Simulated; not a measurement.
# N2H8F2, r2SCAN: a self-consistent calculation at fixed positions

Program: an electronic-structure code (development build), plane waves with its own PAW datasets. The cell is disordered. It was generated, and needn't be a real material.

## Input

Lengths are in Å, energies in eV and positions fractional. Keys for the starting density, mixing and convergence are left out.

```yaml
crystal:
  lattice:
    - [5.960819, -0.642848, -0.103189]
    - [0.502415, 4.774908, -0.12189]
    - [-0.657467, -0.00657, 4.800678]
  atoms:
    - { symbol: "N", position: [0.516572, 0.239796, 0.339032] }
    - { symbol: "N", position: [0.71204, 0.733392, 0.174343] }
    - { symbol: H, position: [0.068762, 0.781025, 0.485936] }
    - { symbol: H, position: [0.853562, 0.256074, 0.07254] }
    - { symbol: H, position: [0.128884, 0.404473, 0.324751] }
    - { symbol: H, position: [0.318584, 0.688125, 0.973434] }
    - { symbol: H, position: [0.548681, 0.289581, 0.843278] }
    - { symbol: H, position: [0.242618, 0.182717, 0.917026] }
    - { symbol: H, position: [0.069945, 0.909414, 0.098735] }
    - { symbol: H, position: [0.914851, 0.14201, 0.466652] }
    - { symbol: F, position: [0.446606, 0.749078, 0.565493] }
    - { symbol: F, position: [0.833169, 0.532219, 0.699783] }
kpoints:
  mp_grid: { grid: [3, 4, 4], shift: [0.0, 0.0, 0.5] }
magnetization:
  spin_polarized: false
scf:
  occupations: { method: fermi_dirac, width: 0.1054 }
  lower_state_search: "off"
hamiltonian:
  pseudopotentials: { kind: paw }
  xc: r2scan
basis:
  ecutwfc: 500
```

## Result

- Free energy: -2482.9095 eV per cell, -206.9091 eV per atom (its zero depends on the PAW datasets)
- Energy extrapolated to zero smearing: -2482.7789 eV per cell
- Valence electrons: 32
- k-points at the start of the run: 24
- Spin: not polarised

Electrons near each atom are the smooth valence density's integral over a sphere (radii in Å: N 1.02, H 0.66, F 0.96). The spheres may overlap, only waves up to 11 Å⁻¹ are summed, and the values aren't ionic charges.

| Atom | Electrons |
|---|---|
| N 1 | 3.96 |
| N 2 | 3.95 |
| H 3 | 0.33 |
| H 4 | 0.35 |
| H 5 | 0.37 |
| H 6 | 0.34 |
| H 7 | 0.33 |
| H 8 | 0.37 |
| H 9 | 0.39 |
| H 10 | 0.35 |
| F 11 | 6.48 |
| F 12 | 6.49 |

Long-wave Fourier components of the smooth valence density, as its integral over the cell times exp(-iG·r), in electrons:

| h k l | d, Å | Re | Im |
|---|---|---|---|
| 1 0 0 | 5.927 | -6.28 | 6.81 |
| 0 1 0 | 4.799 | -6.04 | 6.46 |
| 0 0 1 | 4.785 | -6.96 | 0.93 |
| 1 0 -1 | 4.035 | 5.64 | -1.94 |
| 1 -1 0 | 3.745 | -1.03 | -3.10 |
| 1 1 0 | 3.714 | -3.59 | -7.50 |
| 1 0 1 | 3.474 | 3.89 | 3.70 |
| 0 1 -1 | 3.461 | 4.84 | 2.56 |
| 0 1 1 | 3.320 | -1.51 | -7.93 |
| 1 1 -1 | 3.134 | -9.15 | 3.77 |
| 1 -1 -1 | 3.045 | 2.46 | 2.64 |
| 2 0 0 | 2.963 | 2.11 | 5.80 |
| 1 -1 1 | 2.862 | 5.08 | -6.02 |
| 1 1 1 | 2.768 | 5.63 | 2.89 |

This state isn't known to be the ground state.
